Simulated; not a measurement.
# PrPb3, r2SCAN: a self-consistent calculation at fixed positions

Program: an electronic-structure code (development build), plane waves with its own PAW datasets. The cell is a known structure type with other elements put in, at an estimated volume. It was generated, and needn't be a real material.

## Input

Lengths are in Å, energies in eV and positions fractional. Keys for the starting density, mixing and convergence are left out.

```yaml
crystal:
  lattice:
    - [4.916988, 0.0, 0.0]
    - [0.0, 4.916988, 0.0]
    - [0.0, 0.0, 4.916988]
  atoms:
    - { symbol: Pr, position: [0.0, 0.0, 0.0] }
    - { symbol: Pb, position: [0.0, 0.5, 0.5] }
    - { symbol: Pb, position: [0.5, 0.0, 0.5] }
    - { symbol: Pb, position: [0.5, 0.5, 0.0] }
kpoints:
  mp_grid: { grid: [4, 4, 4], shift: [0.0, 0.0, 0.0] }
magnetization:
  spin_polarized: false
scf:
  occupations: { method: fermi_dirac }
  lower_state_search: standard
hamiltonian:
  pseudopotentials: { kind: paw }
  xc: r2scan
basis:
  ecutwfc: 500
```

## Result

- Free energy: -42711.9349 eV per cell, -10677.9837 eV per atom (its zero depends on the PAW datasets)
- Energy extrapolated to zero smearing: -42711.7854 eV per cell
- Valence electrons: 55
- k-points at the start of the run: 10
- Spin: not polarised

Electrons near each atom are the smooth valence density's integral over a sphere (radii in Å: Pr 1.40, Pb 1.40). The spheres may overlap, only waves up to 11 Å⁻¹ are summed, and the values aren't ionic charges.

| Atom | Electrons |
|---|---|
| Pr 1 | 10.37 |
| Pb 2 | 12.06 |
| Pb 3 | 12.06 |
| Pb 4 | 12.06 |

Long-wave Fourier components of the smooth valence density, as its integral over the cell times exp(-iG·r), in electrons:

| h k l | d, Å | Re | Im |
|---|---|---|---|
| 0 0 1 | 4.917 | -1.69 | 0.00 |
| 0 1 0 | 4.917 | -1.69 | 0.00 |
| 1 0 0 | 4.917 | -1.69 | 0.00 |
| 0 1 1 | 3.477 | -2.00 | 0.00 |
| 0 1 -1 | 3.477 | -2.00 | 0.00 |
| 1 0 1 | 3.477 | -2.00 | 0.00 |
| 1 0 -1 | 3.477 | -2.00 | 0.00 |
| 1 1 0 | 3.477 | -2.00 | 0.00 |
| 1 -1 0 | 3.477 | -2.00 | 0.00 |
| 1 1 1 | 2.839 | 26.2 | 0.00 |
| 1 1 -1 | 2.839 | 26.2 | 0.00 |
| 1 -1 1 | 2.839 | 26.2 | 0.00 |
| 1 -1 -1 | 2.839 | 26.2 | 0.00 |
| 0 0 2 | 2.458 | 21.6 | 0.00 |

This state isn't known to be the ground state.
